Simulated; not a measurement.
# Ge4Nd2, r2SCAN: a self-consistent calculation at fixed positions

Program: an electronic-structure code (development build), plane waves with its own PAW datasets. The cell is a known structure type with other elements put in, then strained and with its atoms displaced. It was generated, and needn't be a real material.

## Input

Lengths are in Å, energies in eV and positions fractional. Keys for the starting density, mixing and convergence are left out.

```yaml
crystal:
  lattice:
    - [0.019403, 4.300611, 0.04279]
    - [4.276126, 0.019403, 0.036983]
    - [2.086771, 2.089436, -7.03652]
  atoms:
    - { symbol: Ge, position: [0.401264, 0.410298, 0.169674] }
    - { symbol: Ge, position: [0.19872, 0.636102, 0.682151] }
    - { symbol: Ge, position: [0.343879, 0.804386, 0.329786] }
    - { symbol: Ge, position: [0.545364, 0.612826, 0.81999] }
    - { symbol: Nd, position: [0.973351, 0.993692, 0.995307], spin: 3.0 }
    - { symbol: Nd, position: [0.716125, 0.237175, 0.501578], spin: -3.0 }
kpoints:
  mp_grid: { grid: [4, 5, 3], shift: [0.5, 0.0, 0.5] }
magnetization:
  spin_polarized: true
scf:
  occupations: { method: fermi_dirac }
hamiltonian:
  pseudopotentials: { kind: paw }
  xc: r2scan
basis:
  ecutwfc: 500
```

## Result

- Free energy: -31904.8576 eV per cell, -5317.4763 eV per atom (its zero depends on the PAW datasets)
- Energy extrapolated to zero smearing: -31904.7770 eV per cell
- Valence electrons: 84
- k-points at the start of the run: 30
- Spin: collinear
- Total spin moment of the cell: about 0.0 μB

Electrons near each atom are the smooth valence density's integral over a sphere (radii in Å: Ge 1.40, Nd 1.40). The spheres may overlap, only waves up to 11 Å⁻¹ are summed, and the values aren't ionic charges. The spin moments are the program's own, from other spheres that don't overlap.

| Atom | Electrons | Spin moment, μB |
|---|---|---|
| Ge 1 | 13.25 | 0.00 |
| Ge 2 | 13.56 | 0.00 |
| Ge 3 | 13.25 | 0.00 |
| Ge 4 | 13.54 | -0.01 |
| Nd 5 | 11.59 | 3.38 |
| Nd 6 | 11.60 | -3.37 |

Long-wave Fourier components of the smooth valence density, as the integral over the cell of the density times exp(-iG·r), in electrons:

| h k l | d, Å | Re | Im |
|---|---|---|---|
| 0 0 1 | 7.075 | 0.19 | 1.31 |
| 1 0 0 | 4.137 | -15.7 | -13.1 |
| 0 1 0 | 4.112 | -12.0 | 11.8 |
| 1 0 1 | 4.092 | -3.87 | 6.99 |
| 0 1 1 | 4.074 | -9.00 | -8.26 |
| 0 0 2 | 3.537 | -9.40 | 0.45 |
| 1 0 -1 | 3.209 | 8.21 | -5.83 |
| 0 1 -1 | 3.195 | 9.42 | 8.03 |
| 1 0 2 | 3.147 | 9.52 | 12.8 |
| 0 1 2 | 3.141 | 7.34 | -8.48 |
| 1 1 1 | 3.045 | 0.07 | 1.88 |
| 1 -1 0 | 3.019 | 0.17 | 10.7 |
| 1 1 0 | 2.824 | 30.7 | 4.37 |
| 1 -1 -1 | 2.778 | 31.9 | 1.11 |

This state isn't known to be the ground state. An open f shell has many self-consistent states, and a run often ends in a higher one.
